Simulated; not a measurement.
# P6Sm6, a composed functional +U: a self-consistent calculation at fixed positions

Program: an electronic-structure code (development build), plane waves with its own PAW datasets. The cell is a known structure type with other elements put in, at an estimated volume. It was generated, and needn't be a real material.

## Input

Lengths are in Å, energies in eV and positions fractional. Keys for the starting density, mixing and convergence are left out.

```yaml
crystal:
  lattice:
    - [3.981905, 6.901668, 0.0]
    - [-7.969727, 0.0, 0.0]
    - [0.0, 0.0, 7.104888]
  atoms:
    - { symbol: P, position: [0.3333, 0.33298, 0.53133] }
    - { symbol: P, position: [0.00029, 0.33325, 0.03133] }
    - { symbol: P, position: [0.99971, 0.66675, 0.53133] }
    - { symbol: P, position: [0.33288, 0.99967, 0.03133] }
    - { symbol: P, position: [0.66712, 0.00033, 0.53133] }
    - { symbol: P, position: [0.6667, 0.66702, 0.03134] }
    - { symbol: Sm, position: [0.99938, 0.66633, 0.92227] }
    - { symbol: Sm, position: [0.33303, 0.99944, 0.42225] }
    - { symbol: Sm, position: [0.66697, 0.00056, 0.92225] }
    - { symbol: Sm, position: [0.66639, 0.66701, 0.42226] }
    - { symbol: Sm, position: [0.33361, 0.33299, 0.92226] }
    - { symbol: Sm, position: [0.00062, 0.33367, 0.42227] }
kpoints:
  mp_grid: { grid: [3, 3, 3], shift: [0.0, 0.0, 0.0] }
magnetization:
  spin_polarized: false
scf:
  occupations: { method: fermi_dirac, width: 0.0135 }
hamiltonian:
  pseudopotentials: { kind: paw }
  xc: { exchange: r2scan, correlation: pbe }
  hubbard:
    projectors: all-electron-ortho-atomic
    sites: [{ species: Sm, l: f, u_eff: 3.24 }]
basis:
  ecutwfc: 500
```

## Result

- Free energy: -54075.2212 eV per cell, -4506.2684 eV per atom (its zero depends on the PAW datasets)
- Energy extrapolated to zero smearing: -54075.2161 eV per cell
- Valence electrons: 126
- k-points at the start of the run: 14 (the crystal's symmetry wasn't imposed)
- Spin: not polarised

Electrons near each atom are the smooth valence density's integral over a sphere (radii in Å: P 1.39, Sm 1.40). The spheres may overlap, only waves up to 11 Å⁻¹ are summed, and the values aren't ionic charges.

| Atom | Electrons |
|---|---|
| P 1 | 4.59 |
| P 2 | 4.60 |
| P 3 | 4.59 |
| P 4 | 4.59 |
| P 5 | 4.60 |
| P 6 | 4.59 |
| Sm 7 | 13.68 |
| Sm 8 | 13.68 |
| Sm 9 | 13.66 |
| Sm 10 | 13.68 |
| Sm 11 | 13.68 |
| Sm 12 | 13.68 |

Eigenvalues of the Hubbard occupation matrices (for one spin):

- Sm 7 4f: 0.00 0.00 0.01 0.01 0.75 0.97 0.99
- Sm 8 4f: 0.00 0.00 0.00 0.01 0.75 0.97 0.99
- Sm 9 4f: 0.00 0.00 0.01 0.01 0.71 0.98 0.99
- Sm 10 4f: 0.00 0.00 0.00 0.01 0.75 0.97 0.99
- Sm 11 4f: 0.00 0.00 0.01 0.01 0.75 0.97 0.99
- Sm 12 4f: 0.00 0.00 0.00 0.01 0.74 0.97 0.99

Long-wave Fourier components of the smooth valence density, as its integral over the cell times exp(-iG·r), in electrons:

| h k l | d, Å | Re | Im |
|---|---|---|---|
| 0 0 1 | 7.105 | 0.03 | 0.00 |
| 0 1 0 | 6.903 | 0.04 | 0.01 |
| 1 -1 0 | 6.901 | 0.01 | 0.02 |
| 0 1 1 | 4.951 | 0.08 | -0.12 |
| 0 1 -1 | 4.951 | -0.08 | -0.12 |
| 1 0 1 | 4.950 | -0.06 | 0.12 |
| 1 0 -1 | 4.950 | 0.09 | 0.10 |
| 1 -1 1 | 4.950 | 0.10 | -0.08 |
| 1 -1 -1 | 4.950 | -0.10 | -0.13 |
| 1 1 0 | 3.986 | -41.5 | -0.02 |
| 1 -2 0 | 3.985 | -41.5 | -0.01 |
| 2 -1 0 | 3.984 | -41.5 | 0.01 |
| 0 0 2 | 3.552 | 47.8 | 43.5 |
| 1 1 1 | 3.476 | -26.6 | 32.4 |

A later search on this cell and these settings reached a lower state, so the state above isn't the ground state.
